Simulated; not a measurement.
# F12Ag2Pd2, LDA: a self-consistent calculation at fixed positions

Program: an electronic-structure code (development build), plane waves with its own PAW datasets. The cell is strained, with displaced atoms. It was generated, and needn't be a real material.

## Input

Lengths are in Å, energies in eV and positions fractional. Keys for the starting density, mixing and convergence are left out.

```yaml
crystal:
  lattice:
    - [2.403915, 4.461961, 0.124557]
    - [-4.862338, -0.079908, -0.042381]
    - [-2.132733, -1.100823, 9.063933]
  atoms:
    - { symbol: F, position: [0.347864, 0.934018, 0.134421] }
    - { symbol: F, position: [0.632884, 0.045327, 0.868714] }
    - { symbol: F, position: [0.028997, 0.477992, 0.37072] }
    - { symbol: F, position: [0.957864, 0.528753, 0.623578] }
    - { symbol: Ag, position: [0.50488, 0.49025, 0.506673] }
    - { symbol: F, position: [0.771216, 0.876223, 0.372798] }
    - { symbol: F, position: [0.2373, 0.125372, 0.630383] }
    - { symbol: Ag, position: [0.008505, 0.001274, 0.002549] }
    - { symbol: F, position: [0.445666, 0.189393, 0.371791] }
    - { symbol: F, position: [0.573871, 0.825301, 0.632624] }
    - { symbol: F, position: [0.977643, 0.269087, 0.129598] }
    - { symbol: F, position: [0.032656, 0.752046, 0.870243] }
    - { symbol: F, position: [0.658254, 0.539491, 0.14321] }
    - { symbol: F, position: [0.333759, 0.425799, 0.863294] }
    - { symbol: Pd, position: [0.698956, 0.234254, 0.250568] }
    - { symbol: Pd, position: [0.308483, 0.796547, 0.749842] }
kpoints:
  mp_grid: { grid: [4, 4, 2], shift: [0.0, 0.0, 0.5] }
magnetization:
  spin_polarized: false
scf:
  occupations: { method: fermi_dirac }
  lower_state_search: "off"
hamiltonian:
  pseudopotentials: { kind: paw }
  xc: lda
basis:
  ecutwfc: 420
```

## Result

- Free energy: -38114.4616 eV per cell, -2382.1539 eV per atom (its zero depends on the PAW datasets)
- Energy extrapolated to zero smearing: -38114.3207 eV per cell
- Valence electrons: 158
- k-points at the start of the run: 16
- Spin: not polarised

Electrons near each atom are the smooth valence density's integral over a sphere (radii in Å: F 0.96, Ag 1.40, Pd 1.40). The spheres may overlap, only waves up to 11 Å⁻¹ are summed, and the values aren't ionic charges.

| Atom | Electrons |
|---|---|
| F 1 | 6.66 |
| F 2 | 6.71 |
| F 3 | 6.67 |
| F 4 | 6.64 |
| Ag 5 | 18.33 |
| F 6 | 6.66 |
| F 7 | 6.73 |
| Ag 8 | 18.21 |
| F 9 | 6.78 |
| F 10 | 6.72 |
| F 11 | 6.71 |
| F 12 | 6.74 |
| F 13 | 6.84 |
| F 14 | 6.65 |
| Pd 15 | 19.02 |
| Pd 16 | 18.51 |

Long-wave Fourier components of the smooth valence density, as its integral over the cell times exp(-iG·r), in electrons:

| h k l | d, Å | Re | Im |
|---|---|---|---|
| 0 0 1 | 9.105 | -1.13 | 0.27 |
| 0 0 2 | 4.552 | -3.74 | -1.54 |
| 1 0 0 | 4.404 | -9.36 | 0.01 |
| 0 1 0 | 4.194 | 6.33 | -2.00 |
| 1 -1 -1 | 4.176 | 4.93 | -0.16 |
| 1 -1 0 | 4.158 | -3.12 | -5.75 |
| 1 0 -1 | 4.118 | -4.48 | -1.01 |
| 0 1 1 | 4.049 | -3.62 | 3.96 |
| 1 0 1 | 3.827 | 56.5 | -4.78 |
| 0 1 -1 | 3.608 | 57.2 | -2.91 |
| 1 -1 -2 | 3.514 | 53.2 | 0.98 |
| 1 -1 1 | 3.482 | -6.38 | 2.17 |
| 0 1 2 | 3.346 | -3.53 | 0.98 |
| 1 0 -2 | 3.324 | 11.6 | -0.80 |

This state isn't known to be the ground state.
